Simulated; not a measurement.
# Hg2In4S8, a composed functional: a self-consistent calculation at fixed positions

Program: an electronic-structure code (development build), plane waves with its own PAW datasets. The cell is a crystal's, with a point defect. It was generated, and needn't be a real material.

## Input

Lengths are in Å, energies in eV and positions fractional. Keys for the starting density, mixing and convergence are left out.

```yaml
crystal:
  lattice:
    - [0.02484, 5.506051, 5.656908]
    - [5.560312, 0.229873, 5.451874]
    - [5.622165, 5.362871, 0.168021]
  atoms:
    - { symbol: Hg, position: [0.998582, 0.000875, 9.1e-05] }
    - { symbol: Hg, position: [0.253641, 0.247959, 0.242982] }
    - { symbol: In, position: [0.627396, 0.625864, 0.620121] }
    - { symbol: S, position: [0.120544, 0.607116, 0.627887] }
    - { symbol: In, position: [0.631739, 0.630059, 0.127725] }
    - { symbol: In, position: [0.623844, 0.126873, 0.624656] }
    - { symbol: S, position: [0.377533, 0.402063, 0.39215] }
    - { symbol: S, position: [0.408438, 0.863413, 0.85642] }
    - { symbol: In, position: [0.386743, 0.380151, 0.838864] }
    - { symbol: S, position: [0.853794, 0.430043, 0.866464] }
    - { symbol: S, position: [0.836129, 0.376126, 0.383147] }
    - { symbol: S, position: [0.858153, 0.871349, 0.849836] }
    - { symbol: S, position: [0.380196, 0.837288, 0.396375] }
    - { symbol: S, position: [0.873739, 0.84035, 0.418139] }
kpoints:
  mp_grid: { grid: [3, 3, 3], shift: [0.0, 0.5, 0.5] }
magnetization:
  spin_polarized: false
scf:
  occupations: { method: fermi_dirac }
  lower_state_search: "off"
hamiltonian:
  pseudopotentials: { kind: paw }
  xc: { exchange: { pbe: 0.25, rpw86: 0.75 }, correlation: lda }
basis:
  ecutwfc: 420
```

## Result

- Free energy: -58131.8447 eV per cell, -4152.2746 eV per atom (its zero depends on the PAW datasets)
- Energy extrapolated to zero smearing: -58131.7748 eV per cell
- Valence electrons: 140
- k-points at the start of the run: 14
- Spin: not polarised

Electrons near each atom are the smooth valence density's integral over a sphere (radii in Å: Hg 1.40, In 1.40, S 1.32). The spheres may overlap, only waves up to 11 Å⁻¹ are summed, and the values aren't ionic charges.

| Atom | Electrons |
|---|---|
| Hg 1 | 18.51 |
| Hg 2 | 18.67 |
| In 3 | 11.56 |
| S 4 | 5.18 |
| In 5 | 11.51 |
| In 6 | 11.63 |
| S 7 | 5.30 |
| S 8 | 5.37 |
| In 9 | 11.72 |
| S 10 | 5.35 |
| S 11 | 5.45 |
| S 12 | 5.36 |
| S 13 | 5.35 |
| S 14 | 5.36 |

Long-wave Fourier components of the smooth valence density, as the integral over the cell of the density times exp(-iG·r), in electrons:

| h k l | d, Å | Re | Im |
|---|---|---|---|
| 1 1 1 | 6.463 | -3.60 | 6.56 |
| 1 0 0 | 6.422 | -10.1 | 1.94 |
| 0 0 1 | 6.192 | 6.16 | 2.40 |
| 0 1 0 | 6.099 | -1.76 | -6.97 |
| 0 1 1 | 5.578 | 2.12 | -0.88 |
| 1 1 0 | 5.460 | -0.81 | 0.25 |
| 1 0 1 | 5.310 | 0.98 | -12.3 |
| 2 1 1 | 3.946 | 41.6 | -2.05 |
| 1 0 -1 | 3.917 | 30.7 | 1.49 |
| 1 2 1 | 3.887 | 30.6 | 3.93 |
| 1 1 2 | 3.877 | 20.1 | 0.28 |
| 1 -1 0 | 3.815 | 40.9 | -1.23 |
| 0 1 -1 | 3.682 | 19.2 | -0.18 |
| 1 2 2 | 3.373 | 31.3 | -25.5 |

This state isn't known to be the ground state.
